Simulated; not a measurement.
# Sr2TiO2S2, PBE +U: a self-consistent calculation at fixed positions

Program: an electronic-structure code (development build), plane waves with its own PAW datasets. The cell is a known structure type with other elements put in, at an estimated volume. It was generated, and needn't be a real material.

## Input

Lengths are in Å, energies in eV and positions fractional. Keys for the starting density, mixing and convergence are left out.

```yaml
crystal:
  lattice:
    - [0.0, 3.935664, 0.0]
    - [3.935664, 0.0, 0.0]
    - [1.967832, 1.967832, -7.731724]
  atoms:
    - { symbol: Sr, position: [0.3922, 0.3922, 0.2156] }
    - { symbol: Sr, position: [0.6078, 0.6078, 0.7844] }
    - { symbol: Ti, position: [0.0, 0.0, 0.0], spin: 1.0 }
    - { symbol: O, position: [0.5, 0.0, 0.0] }
    - { symbol: O, position: [0.0, 0.5, 0.0] }
    - { symbol: S, position: [0.1832, 0.1832, 0.6336] }
    - { symbol: S, position: [0.8168, 0.8168, 0.3664] }
kpoints:
  mp_grid: { grid: [5, 5, 3], shift: [0.5, 0.5, 0.5] }
magnetization:
  spin_polarized: true
scf:
  occupations: { method: gaussian, width: 0.0225 }
hamiltonian:
  pseudopotentials: { kind: paw }
  xc: pbe
  hubbard:
    sites: [{ species: Ti, l: d, u_eff: 2.28 }]
    projectors: all-electron-ortho-atomic
basis:
  ecutwfc: 420
```

## Result

- Free energy: -12535.6726 eV per cell, -1790.8104 eV per atom (its zero depends on the PAW datasets)
- Energy extrapolated to zero smearing: -12535.6726 eV per cell
- Valence electrons: 56
- k-points at the start of the run: 24
- Spin: collinear, with every site's spin moment under 0.01 μB

Electrons near each atom are the smooth valence density's integral over a sphere (radii in Å: Sr 1.40, Ti 1.40, O 0.95, S 1.32). The spheres may overlap, only waves up to 11 Å⁻¹ are summed, and the values aren't ionic charges.

| Atom | Electrons |
|---|---|
| Sr 1 | 8.16 |
| Sr 2 | 8.16 |
| Ti 3 | 11.48 |
| O 4 | 5.77 |
| O 5 | 5.77 |
| S 6 | 5.25 |
| S 7 | 5.25 |

Eigenvalues of the Hubbard occupation matrices (spin up; spin down):

- Ti 3 3d: 0.16 0.22 0.23 0.27 0.35; 0.16 0.22 0.23 0.27 0.35

Long-wave Fourier components of the smooth valence density, as its integral over the cell times exp(-iG·r), in electrons:

| h k l | d, Å | Re | Im |
|---|---|---|---|
| 0 0 1 | 7.732 | 18.8 | 0.00 |
| 0 0 2 | 3.866 | 6.72 | 0.00 |
| 0 1 0 | 3.814 | 2.22 | 0.00 |
| 0 1 1 | 3.814 | 2.22 | 0.00 |
| 1 0 0 | 3.814 | 2.22 | 0.00 |
| 1 0 1 | 3.814 | 2.22 | 0.00 |
| 0 1 2 | 3.128 | 6.20 | 0.00 |
| 0 1 -1 | 3.128 | 6.20 | 0.00 |
| 1 0 2 | 3.128 | 6.20 | 0.00 |
| 1 0 -1 | 3.128 | 6.20 | 0.00 |
| 1 1 1 | 2.783 | 11.1 | 0.00 |
| 1 -1 0 | 2.783 | 11.1 | 0.00 |
| 1 1 0 | 2.619 | -2.66 | 0.00 |
| 1 1 2 | 2.619 | -2.66 | 0.00 |

This state isn't known to be the ground state.
